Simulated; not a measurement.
# Fe2K2S4, PBE with spin-orbit coupling: a self-consistent calculation at fixed positions

Program: an electronic-structure code (development build), plane waves with its own PAW datasets. The cell is a known structure type with other elements put in, at an estimated volume. It was generated, and needn't be a real material.

## Input

Lengths are in Å, energies in eV and positions fractional. Keys for the starting density, mixing and convergence are left out.

```yaml
crystal:
  lattice:
    - [3.59225042, 5.8318912, 0.0]
    - [3.59225042, -5.8318912, 0.0]
    - [2.02641645, 0.0, -5.01555557]
  atoms:
    - { symbol: Fe, position: [0.0, 0.0, 0.75], spin: 4, spin_axis: [0.37461, 0.0, -0.92718] }
    - { symbol: Fe, position: [0.0, 0.0, 0.25], spin: -4, spin_axis: [0.37461, 0.0, -0.92718] }
    - { symbol: K, position: [0.355, 0.645, 0.75] }
    - { symbol: K, position: [0.645, 0.355, 0.25] }
    - { symbol: S, position: [0.312, 0.106, 0.9] }
    - { symbol: S, position: [0.894, 0.688, 0.6] }
    - { symbol: S, position: [0.688, 0.894, 0.1] }
    - { symbol: S, position: [0.106, 0.312, 0.4] }
kpoints:
  mp_grid: { grid: [3, 3, 4], shift: [0.0, 0.0, 0.0] }
magnetization:
  noncollinear: true
  spin_orbit: true
scf:
  occupations: { method: fermi_dirac }
hamiltonian:
  pseudopotentials: { kind: paw_fr }
  xc: pbe
basis:
  ecutwfc: 420
```

## Result

- Free energy: -15651.8675 eV per cell, -1956.4834 eV per atom (its zero depends on the PAW datasets)
- Energy extrapolated to zero smearing: -15651.8571 eV per cell
- Valence electrons: 74
- k-points at the start of the run: 24
- Spin: spinor wavefunctions
- Total spin moment of the cell: about (0.0, 0.0, 0.0) μB

Electrons near each atom are the smooth valence density's integral over a sphere (radii in Å: Fe 1.40, K 1.40, S 1.32). The spheres may overlap, only waves up to 11 Å⁻¹ are summed, and the values aren't ionic charges. The spin moments are the program's own, under a smooth weight round each atom that overlaps its neighbours', so an atom can show some of a neighbour's spin and they needn't add up to the total.

| Atom | Electrons | Spin moment (x, y, z), μB |
|---|---|---|
| Fe 1 | 15.72 | 1.07, 0.00, -2.65 |
| Fe 2 | 15.72 | -1.07, 0.00, 2.65 |
| K 3 | 7.81 | 0.00, 0.00, 0.00 |
| K 4 | 7.81 | 0.00, 0.00, 0.00 |
| S 5 | 5.33 | 0.00, 0.00, 0.01 |
| S 6 | 5.33 | 0.00, 0.00, 0.01 |
| S 7 | 5.33 | 0.00, 0.00, -0.01 |
| S 8 | 5.33 | 0.00, 0.00, -0.01 |

Long-wave Fourier components of the smooth valence density, as its integral over the cell times exp(-iG·r), in electrons:

| h k l | d, Å | Re | Im |
|---|---|---|---|
| 1 -1 0 | 5.832 | 30.4 | 0.00 |
| 0 1 0 | 5.785 | 23.6 | 0.00 |
| 1 0 0 | 5.785 | 23.6 | 0.00 |
| 0 1 1 | 4.602 | -3.92 | 0.00 |
| 1 0 1 | 4.602 | 3.92 | 0.00 |
| 1 -1 1 | 3.803 | -3.40 | 0.00 |
| 1 -1 -1 | 3.803 | 3.40 | 0.00 |
| 1 -2 0 | 3.358 | 32.8 | 0.00 |
| 2 -1 0 | 3.358 | 32.8 | 0.00 |
| 1 1 0 | 3.331 | 24.2 | 0.00 |
| 0 1 -1 | 3.296 | 15.5 | 0.00 |
| 1 0 -1 | 3.296 | -15.5 | 0.00 |
| 1 -2 -1 | 3.071 | 2.31 | 0.00 |
| 2 -1 1 | 3.071 | -2.31 | 0.00 |

This state isn't known to be the ground state.
